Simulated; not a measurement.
# Sn2Ir2, r2SCAN: a self-consistent calculation at fixed positions

Program: an electronic-structure code (development build), plane waves with its own PAW datasets. The cell is a known structure type with other elements put in, then strained and with its atoms displaced. It was generated, and needn't be a real material.

## Input

Lengths are in Å, energies in eV and positions fractional. Keys for the starting density, mixing and convergence are left out.

```yaml
crystal:
  lattice:
    - [3.860712, 0.049518, 0.00791]
    - [-1.887472, 3.309426, -0.010569]
    - [0.011027, -0.010645, 5.311567]
  atoms:
    - { symbol: Sn, position: [0.321074, 0.660368, 0.252594] }
    - { symbol: Sn, position: [0.668194, 0.330408, 0.738837] }
    - { symbol: Ir, position: [0.994079, 0.981088, 0.99705] }
    - { symbol: Ir, position: [0.007719, 0.995256, 0.499186] }
kpoints:
  mp_grid: { grid: [5, 5, 4], shift: [0.0, 0.5, 0.5] }
magnetization:
  spin_polarized: false
scf:
  occupations: { method: fermi_dirac }
  lower_state_search: "off"
hamiltonian:
  pseudopotentials: { kind: paw }
  xc: r2scan
basis:
  ecutwfc: 500
```

## Result

- Free energy: -35974.8170 eV per cell, -8993.7042 eV per atom (its zero depends on the PAW datasets)
- Energy extrapolated to zero smearing: -35974.7907 eV per cell
- Valence electrons: 62
- k-points at the start of the run: 50
- Spin: not polarised

Electrons near each atom are the smooth valence density's integral over a sphere (radii in Å: Sn 1.40, Ir 1.40). The spheres may overlap, only waves up to 11 Å⁻¹ are summed, and the values aren't ionic charges.

| Atom | Electrons |
|---|---|
| Sn 1 | 12.72 |
| Sn 2 | 12.73 |
| Ir 3 | 16.46 |
| Ir 4 | 16.56 |

Long-wave Fourier components of the smooth valence density, as the integral over the cell of the density times exp(-iG·r), in electrons:

| h k l | d, Å | Re | Im |
|---|---|---|---|
| 0 0 1 | 5.311 | -0.98 | 0.16 |
| 1 0 0 | 3.378 | 14.0 | -0.41 |
| 0 1 0 | 3.333 | 12.9 | 1.38 |
| 1 -1 0 | 3.304 | 12.5 | -1.81 |
| 1 0 1 | 2.853 | -13.4 | 0.14 |
| 1 0 -1 | 2.848 | 14.1 | 0.80 |
| 0 1 -1 | 2.829 | -13.0 | 0.70 |
| 0 1 1 | 2.818 | 13.4 | 1.73 |
| 1 -1 1 | 2.812 | 13.4 | 0.52 |
| 1 -1 -1 | 2.798 | -12.6 | 0.12 |
| 0 0 2 | 2.656 | 3.06 | -0.37 |
| 1 0 2 | 2.090 | 18.2 | 0.75 |
| 1 0 -2 | 2.086 | 16.5 | -0.46 |
| 0 1 -2 | 2.081 | 18.6 | 0.48 |

This state isn't known to be the ground state.
